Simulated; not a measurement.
# Cl8Li6Co, PBE: a self-consistent calculation at fixed positions

Program: an electronic-structure code (development build), plane waves with its own PAW datasets. The cell matches entry 1530129 of the Crystallography Open Database, at 1.013 times its volume per atom.

## Input

Lengths are in Å, energies in eV and positions fractional. Keys for the starting density, mixing and convergence are left out.

```yaml
crystal:
  lattice:
    - [0.0, 5.151629, 5.151629]
    - [5.151629, 0.0, 5.151629]
    - [5.151629, 5.151629, 0.0]
  atoms:
    - { symbol: Cl, position: [0.757, 0.243, 0.243] }
    - { symbol: Cl, position: [0.243, 0.757, 0.243] }
    - { symbol: Cl, position: [0.243, 0.757, 0.757] }
    - { symbol: Cl, position: [0.757, 0.243, 0.757] }
    - { symbol: Cl, position: [0.243, 0.243, 0.757] }
    - { symbol: Cl, position: [0.757, 0.757, 0.243] }
    - { symbol: Cl, position: [0.25, 0.25, 0.25] }
    - { symbol: Cl, position: [0.75, 0.75, 0.75] }
    - { symbol: Li, position: [0.5, 0.0, 0.0] }
    - { symbol: Li, position: [0.5, 0.0, 0.5] }
    - { symbol: Li, position: [0.0, 0.5, 0.5] }
    - { symbol: Li, position: [0.0, 0.5, 0.0] }
    - { symbol: Li, position: [0.5, 0.5, 0.0] }
    - { symbol: Li, position: [0.0, 0.0, 0.5] }
    - { symbol: Co, position: [0.0, 0.0, 0.0] }
kpoints:
  mp_grid: { grid: [3, 3, 3], shift: [0.0, 0.0, 0.0] }
magnetization:
  spin_polarized: false
scf:
  occupations: { method: fermi_dirac }
  lower_state_search: "off"
hamiltonian:
  pseudopotentials: { kind: paw }
  xc: pbe
basis:
  ecutwfc: 420
```

## Result

- Free energy: -15012.9449 eV per cell, -1000.8630 eV per atom (its zero depends on the PAW datasets)
- Energy extrapolated to zero smearing: -15012.8438 eV per cell
- Valence electrons: 91
- k-points at the start of the run: 4
- Spin: not polarised

Electrons near each atom are the smooth valence density's integral over a sphere (radii in Å: Cl 1.28, Li 1.40, Co 1.39). The spheres may overlap, only waves up to 11 Å⁻¹ are summed, and the values aren't ionic charges.

| Atom | Electrons |
|---|---|
| Cl 1 | 6.23 |
| Cl 2 | 6.23 |
| Cl 3 | 6.23 |
| Cl 4 | 6.23 |
| Cl 5 | 6.23 |
| Cl 6 | 6.23 |
| Cl 7 | 6.26 |
| Cl 8 | 6.26 |
| Li 9 | 2.61 |
| Li 10 | 2.61 |
| Li 11 | 2.61 |
| Li 12 | 2.61 |
| Li 13 | 2.61 |
| Li 14 | 2.61 |
| Co 15 | 16.17 |

Long-wave Fourier components of the smooth valence density, as its integral over the cell times exp(-iG·r), in electrons:

| h k l | d, Å | Re | Im |
|---|---|---|---|
| 0 1 0 | 5.949 | 17.0 | 0.00 |
| 1 0 0 | 5.949 | 17.0 | 0.00 |
| 1 1 1 | 5.949 | 17.0 | 0.00 |
| 0 0 1 | 5.949 | 17.0 | 0.00 |
| 0 1 1 | 5.152 | 10.4 | 0.00 |
| 1 0 1 | 5.152 | 10.4 | 0.00 |
| 1 1 0 | 5.152 | 10.4 | 0.00 |
| 1 2 1 | 3.643 | 9.73 | 0.00 |
| 2 1 1 | 3.643 | 9.73 | 0.00 |
| 0 1 -1 | 3.643 | 9.73 | 0.00 |
| 1 0 -1 | 3.643 | 9.73 | 0.00 |
| 1 1 2 | 3.643 | 9.73 | 0.00 |
| 1 -1 0 | 3.643 | 9.73 | 0.00 |
| 0 1 2 | 3.107 | 12.4 | 0.00 |

This state isn't known to be the ground state.
